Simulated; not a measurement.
# CaF, r2SCAN: a self-consistent calculation at fixed positions

Program: an electronic-structure code (development build), plane waves with its own PAW datasets. The cell is a crystal's, with a point defect. It was generated, and needn't be a real material.

## Input

Lengths are in Å, energies in eV and positions fractional. Keys for the starting density, mixing and convergence are left out.

```yaml
crystal:
  lattice:
    - [-0.021848, 2.661586, 2.568322]
    - [2.665547, -0.07398, 2.620454]
    - [2.681277, 2.729449, -0.08971]
  atoms:
    - { symbol: Ca, position: [0.000861, 0.001397, 0.980524] }
    - { symbol: F, position: [0.759968, 0.76021, 0.749088] }
kpoints:
  mp_grid: { grid: [6, 6, 6], shift: [0.0, 0.5, 0.0] }
magnetization:
  spin_polarized: false
scf:
  occupations: { method: fermi_dirac }
  lower_state_search: "off"
hamiltonian:
  pseudopotentials: { kind: paw }
  xc: r2scan
basis:
  ecutwfc: 500
```

## Result

- Free energy: -2633.9563 eV per cell, -1316.9782 eV per atom (its zero depends on the PAW datasets)
- Energy extrapolated to zero smearing: -2633.9205 eV per cell
- Valence electrons: 17
- k-points at the start of the run: 108
- Spin: not polarised

Electrons near each atom are the smooth valence density's integral over a sphere (radii in Å: Ca 1.40, F 0.96). The spheres may overlap, only waves up to 11 Å⁻¹ are summed, and the values aren't ionic charges.

| Atom | Electrons |
|---|---|
| Ca 1 | 8.51 |
| F 2 | 6.76 |

Long-wave Fourier components of the smooth valence density, as its integral over the cell times exp(-iG·r), in electrons:

| h k l | d, Å | Re | Im |
|---|---|---|---|
| 0 0 1 | 3.166 | 5.77 | 6.32 |
| 0 1 0 | 3.141 | 6.17 | 5.52 |
| 1 0 0 | 3.061 | 6.05 | 5.48 |
| 1 1 1 | 3.028 | 4.94 | -4.84 |
| 1 0 1 | 2.730 | -0.13 | 0.91 |
| 0 1 1 | 2.684 | -0.15 | 0.90 |
| 1 1 0 | 2.636 | -0.11 | 0.58 |
| 0 1 -1 | 1.948 | 7.36 | -0.73 |
| 1 -1 0 | 1.917 | 7.22 | 0.02 |
| 1 1 2 | 1.911 | 7.07 | 0.31 |
| 1 0 -1 | 1.894 | 7.07 | -0.68 |
| 1 2 1 | 1.868 | 6.86 | -0.38 |
| 2 1 1 | 1.848 | 6.75 | -0.35 |
| 1 0 2 | 1.664 | 2.33 | -2.52 |

This state isn't known to be the ground state.
